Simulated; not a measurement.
# Ni2Ga4Nd2, PBE: a self-consistent calculation at fixed positions

Program: an electronic-structure code (development build), plane waves with its own PAW datasets. The cell matches entry 1523732 of the Crystallography Open Database, at 0.983 times its volume per atom.

## Input

Lengths are in Å, energies in eV and positions fractional. Keys for the starting density, mixing and convergence are left out.

```yaml
crystal:
  lattice:
    - [2.08431262, 8.7330312, 0.0]
    - [2.08431262, -8.7330312, 0.0]
    - [0.0, 0.0, -4.10995422]
  atoms:
    - { symbol: Ni, position: [0.416, 0.584, 0.5] }
    - { symbol: Ni, position: [0.584, 0.416, 0.5] }
    - { symbol: Ga, position: [0.0, 0.0, 0.5] }
    - { symbol: Nd, position: [0.136, 0.864, 0.0] }
    - { symbol: Nd, position: [0.864, 0.136, 0.0] }
    - { symbol: Ga, position: [0.288, 0.712, 0.5] }
    - { symbol: Ga, position: [0.712, 0.288, 0.5] }
    - { symbol: Ga, position: [0.5, 0.5, 0.0] }
kpoints:
  mp_grid: { grid: [5, 5, 5], shift: [0.0, 0.0, 0.5] }
magnetization:
  spin_polarized: true
scf:
  occupations: { method: fermi_dirac }
hamiltonian:
  pseudopotentials: { kind: paw }
  xc: pbe
basis:
  ecutwfc: 420
```

## Result

- Free energy: -41477.8089 eV per cell, -5184.7261 eV per atom (its zero depends on the PAW datasets)
- Energy extrapolated to zero smearing: -41477.6424 eV per cell
- Valence electrons: 116
- k-points at the start of the run: 63 (the crystal's symmetry wasn't imposed)
- Spin: collinear
- Total spin moment of the cell: about 0.0 μB

Electrons near each atom are the smooth valence density's integral over a sphere (radii in Å: Ni 1.38, Ga 1.40, Nd 1.40). The spheres may overlap, only waves up to 11 Å⁻¹ are summed, and the values aren't ionic charges. The spin moments are the program's own, from other spheres that don't overlap.

| Atom | Electrons | Spin moment, μB |
|---|---|---|
| Ni 1 | 17.86 | -0.04 |
| Ni 2 | 17.86 | 0.04 |
| Ga 3 | 12.23 | 0.00 |
| Nd 4 | 11.63 | -3.19 |
| Nd 5 | 11.63 | 3.19 |
| Ga 6 | 12.33 | 0.00 |
| Ga 7 | 12.33 | 0.00 |
| Ga 8 | 12.25 | 0.00 |

Long-wave Fourier components of the smooth valence density, as its integral over the cell times exp(-iG·r), in electrons:

| h k l | d, Å | Re | Im |
|---|---|---|---|
| 1 -1 0 | 8.733 | 16.4 | 0.00 |
| 2 -2 0 | 4.367 | -0.49 | 0.00 |
| 0 0 1 | 4.110 | -33.9 | 0.00 |
| 0 1 0 | 4.055 | -19.8 | 0.00 |
| 1 0 0 | 4.055 | -19.8 | 0.00 |
| 1 -1 1 | 3.719 | 1.03 | 0.00 |
| 1 -1 -1 | 3.719 | 1.03 | 0.00 |
| 1 -2 0 | 3.389 | 0.54 | 0.00 |
| 2 -1 0 | 3.389 | 0.54 | 0.00 |
| 2 -2 1 | 2.993 | -8.97 | 0.00 |
| 2 -2 -1 | 2.993 | -8.97 | 0.00 |
| 3 -3 0 | 2.911 | -6.50 | 0.00 |
| 0 1 1 | 2.886 | 17.6 | 0.00 |
| 0 1 -1 | 2.886 | 17.6 | 0.00 |

This state isn't known to be the ground state. An open f shell has many self-consistent states, and a run often ends in a higher one.
